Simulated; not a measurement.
# Pt5Y, PBE +U with spin-orbit coupling: a self-consistent calculation at fixed positions

Program: an electronic-structure code (development build), plane waves with its own PAW datasets. The cell is a known structure type with other elements put in, at an estimated volume. It was generated, and needn't be a real material.

## Input

Lengths are in Å, energies in eV and positions fractional. Keys for the starting density, mixing and convergence are left out.

```yaml
crystal:
  lattice:
    - [2.667334, 4.619955, 0.0]
    - [-2.667334, 4.619955, 0.0]
    - [0.0, 0.0, 4.333939]
  atoms:
    - { symbol: Pt, position: [0.3333, 0.3334, 0.0] }
    - { symbol: Pt, position: [0.6666, 0.6667, 0.0] }
    - { symbol: "Y", position: [0.0, 0.0, 0.0] }
    - { symbol: Pt, position: [0.5, 0.5, 0.5] }
    - { symbol: Pt, position: [0.5, 0.0, 0.5] }
    - { symbol: Pt, position: [0.0, 0.5, 0.5] }
kpoints:
  mp_grid: { grid: [4, 4, 4], shift: [0.0, 0.0, 0.0] }
magnetization:
  noncollinear: true
  spin_orbit: true
scf:
  occupations: { method: fermi_dirac, width: 0.1447 }
hamiltonian:
  pseudopotentials: { kind: paw_fr }
  xc: pbe
  hubbard:
    projectors: all-electron-ortho-atomic
    sites: [{ species: Pt, l: d, u: 6.25, j: 0.54 }]
basis:
  ecutwfc: 420
```

## Result

- Free energy: -66629.5161 eV per cell, -11104.9194 eV per atom (its zero depends on the PAW datasets)
- Energy extrapolated to zero smearing: -66629.4304 eV per cell
- Valence electrons: 101
- k-points at the start of the run: 21
- Spin: spinor wavefunctions, with every site's spin moment under 0.01 μB

Electrons near each atom are the smooth valence density's integral over a sphere (radii in Å: Pt 1.40, Y 1.40). The spheres may overlap, only waves up to 11 Å⁻¹ are summed, and the values aren't ionic charges.

| Atom | Electrons |
|---|---|
| Pt 1 | 17.26 |
| Pt 2 | 17.26 |
| Y 3 | 8.61 |
| Pt 4 | 17.28 |
| Pt 5 | 17.28 |
| Pt 6 | 17.28 |

Eigenvalues of the Hubbard occupation matrices (spin and orbital together):

- Pt 1 5d: 0.87 0.87 0.89 0.89 0.94 0.94 0.94 0.94 0.96 0.96
- Pt 2 5d: 0.87 0.87 0.89 0.89 0.94 0.94 0.94 0.94 0.96 0.96
- Pt 4 5d: 0.85 0.85 0.89 0.89 0.92 0.92 0.95 0.95 0.97 0.97
- Pt 5 5d: 0.85 0.85 0.89 0.89 0.92 0.92 0.95 0.95 0.97 0.97
- Pt 6 5d: 0.85 0.85 0.89 0.89 0.92 0.92 0.95 0.95 0.97 0.97

Long-wave Fourier components of the smooth valence density, as its integral over the cell times exp(-iG·r), in electrons:

| h k l | d, Å | Re | Im |
|---|---|---|---|
| 0 1 0 | 4.620 | -21.4 | 0.00 |
| 1 0 0 | 4.620 | -21.4 | 0.00 |
| 1 1 0 | 4.620 | -21.4 | 0.00 |
| 0 0 1 | 4.334 | -6.73 | 0.00 |
| 0 1 1 | 3.161 | 5.42 | 0.00 |
| 0 1 -1 | 3.161 | 5.42 | 0.00 |
| 1 0 1 | 3.161 | 5.42 | 0.00 |
| 1 0 -1 | 3.161 | 5.42 | 0.00 |
| 1 1 1 | 3.161 | 5.42 | 0.00 |
| 1 1 -1 | 3.161 | 5.42 | 0.00 |
| 1 -1 0 | 2.667 | 13.9 | 0.01 |
| 1 2 0 | 2.667 | 13.9 | -0.01 |
| 2 1 0 | 2.667 | 13.9 | 0.01 |
| 0 2 0 | 2.310 | 19.6 | 0.01 |

This state isn't known to be the ground state.
